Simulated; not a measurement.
# Re15Sc8, r2SCAN: a self-consistent calculation at fixed positions

Program: an electronic-structure code (development build), plane waves with its own PAW datasets. The cell is a crystal's, with a point defect. It was generated, and needn't be a real material.

## Input

Lengths are in Å, energies in eV and positions fractional. Keys for the starting density, mixing and convergence are left out.

```yaml
crystal:
  lattice:
    - [7.754422, 4.996224, 0.053042]
    - [-2.359327, 4.605681, 0.16447]
    - [4.966058, 0.452407, 8.734862]
  atoms:
    - { symbol: Re, position: [0.986659, 0.014273, 0.986658] }
    - { symbol: Re, position: [0.494158, 0.476944, 0.974659] }
    - { symbol: Re, position: [0.261585, 0.763985, 0.500014] }
    - { symbol: Re, position: [0.726799, 0.255717, 0.503698] }
    - { symbol: Sc, position: [0.117213, 0.515126, 0.066633] }
    - { symbol: Sc, position: [0.615893, 0.055233, 0.060198] }
    - { symbol: Sc, position: [0.061448, 0.282601, 0.564387] }
    - { symbol: Sc, position: [0.558711, 0.813344, 0.54841] }
    - { symbol: Sc, position: [0.460767, 0.222344, 0.437359] }
    - { symbol: Sc, position: [0.955459, 0.686925, 0.412262] }
    - { symbol: Sc, position: [0.386654, 0.923672, 0.918453] }
    - { symbol: Sc, position: [0.862384, 0.401308, 0.927683] }
    - { symbol: Re, position: [0.791727, 0.912567, 0.269057] }
    - { symbol: Re, position: [0.207599, 0.638489, 0.751597] }
    - { symbol: Re, position: [0.675032, 0.127754, 0.757928] }
    - { symbol: Re, position: [0.048566, 0.141901, 0.283786] }
    - { symbol: Re, position: [0.548772, 0.628003, 0.248363] }
    - { symbol: Re, position: [0.201539, 0.14809, 0.769045] }
    - { symbol: Re, position: [0.715211, 0.607638, 0.741283] }
    - { symbol: Re, position: [0.286728, 0.87817, 0.26195] }
    - { symbol: Re, position: [0.798668, 0.362422, 0.234347] }
    - { symbol: Re, position: [0.450875, 0.345653, 0.740747] }
    - { symbol: Re, position: [0.957747, 0.913379, 0.754392] }
kpoints:
  mp_grid: { grid: [3, 4, 2], shift: [0.5, 0.5, 0.0] }
magnetization:
  spin_polarized: false
scf:
  occupations: { method: fermi_dirac }
  lower_state_search: "off"
hamiltonian:
  pseudopotentials: { kind: paw }
  xc: r2scan
basis:
  ecutwfc: 500
```

## Result

- Free energy: -180335.6019 eV per cell, -7840.6783 eV per atom (its zero depends on the PAW datasets)
- Energy extrapolated to zero smearing: -180335.3152 eV per cell
- Valence electrons: 313
- k-points at the start of the run: 12
- Spin: not polarised

Electrons near each atom are the smooth valence density's integral over a sphere (radii in Å: Re 1.40, Sc 1.40). The spheres may overlap, only waves up to 11 Å⁻¹ are summed, and the values aren't ionic charges.

| Atom | Electrons |
|---|---|
| Re 1 | 14.09 |
| Re 2 | 13.95 |
| Re 3 | 13.83 |
| Re 4 | 14.02 |
| Sc 5 | 9.51 |
| Sc 6 | 9.54 |
| Sc 7 | 9.59 |
| Sc 8 | 9.69 |
| Sc 9 | 9.64 |
| Sc 10 | 9.60 |
| Sc 11 | 9.68 |
| Sc 12 | 9.85 |
| Re 13 | 13.98 |
| Re 14 | 14.01 |
| Re 15 | 14.27 |
| Re 16 | 13.84 |
| Re 17 | 13.76 |
| Re 18 | 14.05 |
| Re 19 | 13.81 |
| Re 20 | 13.85 |
| Re 21 | 14.06 |
| Re 22 | 14.27 |
| Re 23 | 13.94 |

Long-wave Fourier components of the smooth valence density, as its integral over the cell times exp(-iG·r), in electrons:

| h k l | d, Å | Re | Im |
|---|---|---|---|
| 0 0 1 | 8.777 | -3.43 | 17.3 |
| 1 0 1 | 8.157 | 16.5 | -6.18 |
| 1 0 0 | 8.112 | -1.06 | 13.4 |
| 0 1 0 | 5.019 | 12.7 | -7.64 |
| 1 0 2 | 4.949 | -3.61 | -4.14 |
| 1 0 -1 | 4.919 | -10.4 | 8.84 |
| 0 1 -1 | 4.855 | -14.3 | 0.41 |
| 1 1 0 | 4.687 | 40.9 | -9.70 |
| 2 0 1 | 4.590 | 31.7 | 0.06 |
| 0 0 2 | 4.389 | -34.2 | 17.9 |
| 1 -1 1 | 4.309 | 25.7 | 16.0 |
| 1 1 1 | 4.241 | -20.3 | -2.03 |
| 2 0 2 | 4.079 | 9.38 | 11.0 |
| 2 0 0 | 4.056 | 1.04 | -11.0 |

This state isn't known to be the ground state.
